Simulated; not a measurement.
# BaSi2Mg2Li2, r2SCAN: a self-consistent calculation at fixed positions

Program: an electronic-structure code (development build), plane waves with its own PAW datasets. The cell is a crystal's, with a point defect. It was generated, and needn't be a real material.

## Input

Lengths are in Å, energies in eV and positions fractional. Keys for the starting density, mixing and convergence are left out.

```yaml
crystal:
  lattice:
    - [2.274324, 3.883947, -0.11603]
    - [-2.135418, 3.803749, -0.105441]
    - [-2.201806, 0.99863, 8.69257]
  atoms:
    - { symbol: Ba, position: [0.997064, 0.982819, 0.010493] }
    - { symbol: Si, position: [0.917865, 0.226278, 0.593003] }
    - { symbol: Mg, position: [0.153452, 0.726775, 0.420383] }
    - { symbol: Li, position: [0.531808, 0.197672, 0.291044] }
    - { symbol: Li, position: [0.526521, 0.923501, 0.71544] }
    - { symbol: Si, position: [0.764483, 0.444517, 0.268718] }
    - { symbol: Mg, position: [0.181023, 0.583661, 0.720783] }
kpoints:
  mp_grid: { grid: [5, 5, 2], shift: [0.5, 0.5, 0.5] }
magnetization:
  spin_polarized: false
scf:
  occupations: { method: fermi_dirac, width: 0.0656 }
  lower_state_search: "off"
hamiltonian:
  pseudopotentials: { kind: paw }
  xc: r2scan
basis:
  ecutwfc: 500
```

## Result

- Free energy: -11503.9772 eV per cell, -1643.4253 eV per atom (its zero depends on the PAW datasets)
- Energy extrapolated to zero smearing: -11503.9645 eV per cell
- Valence electrons: 44
- k-points at the start of the run: 25
- Spin: not polarised

Electrons near each atom are the smooth valence density's integral over a sphere (radii in Å: Ba 1.40, Si 1.40, Mg 1.40, Li 1.40). The spheres may overlap, only waves up to 11 Å⁻¹ are summed, and the values aren't ionic charges.

| Atom | Electrons |
|---|---|
| Ba 1 | 7.40 |
| Si 2 | 3.24 |
| Mg 3 | 9.00 |
| Li 4 | 3.34 |
| Li 5 | 2.89 |
| Si 6 | 3.35 |
| Mg 7 | 9.20 |

Long-wave Fourier components of the smooth valence density, as its integral over the cell times exp(-iG·r), in electrons:

| h k l | d, Å | Re | Im |
|---|---|---|---|
| 0 0 1 | 8.713 | -6.06 | 2.65 |
| 0 0 2 | 4.357 | -3.21 | 1.79 |
| 1 1 0 | 3.828 | 10.8 | 11.9 |
| 1 0 0 | 3.824 | 10.4 | -9.87 |
| 1 0 -1 | 3.755 | -5.45 | 4.40 |
| 0 1 1 | 3.712 | 3.69 | -8.44 |
| 0 1 0 | 3.641 | -2.06 | 8.64 |
| 1 1 1 | 3.627 | -4.21 | -8.40 |
| 1 1 -1 | 3.394 | 2.04 | -0.76 |
| 1 0 1 | 3.293 | 4.47 | 7.00 |
| 0 1 2 | 3.227 | 3.89 | 1.60 |
| 1 0 -2 | 3.165 | 3.82 | 0.63 |
| 0 1 -1 | 3.091 | 7.43 | -1.67 |
| 1 1 2 | 3.014 | 4.04 | -0.22 |

This state isn't known to be the ground state.
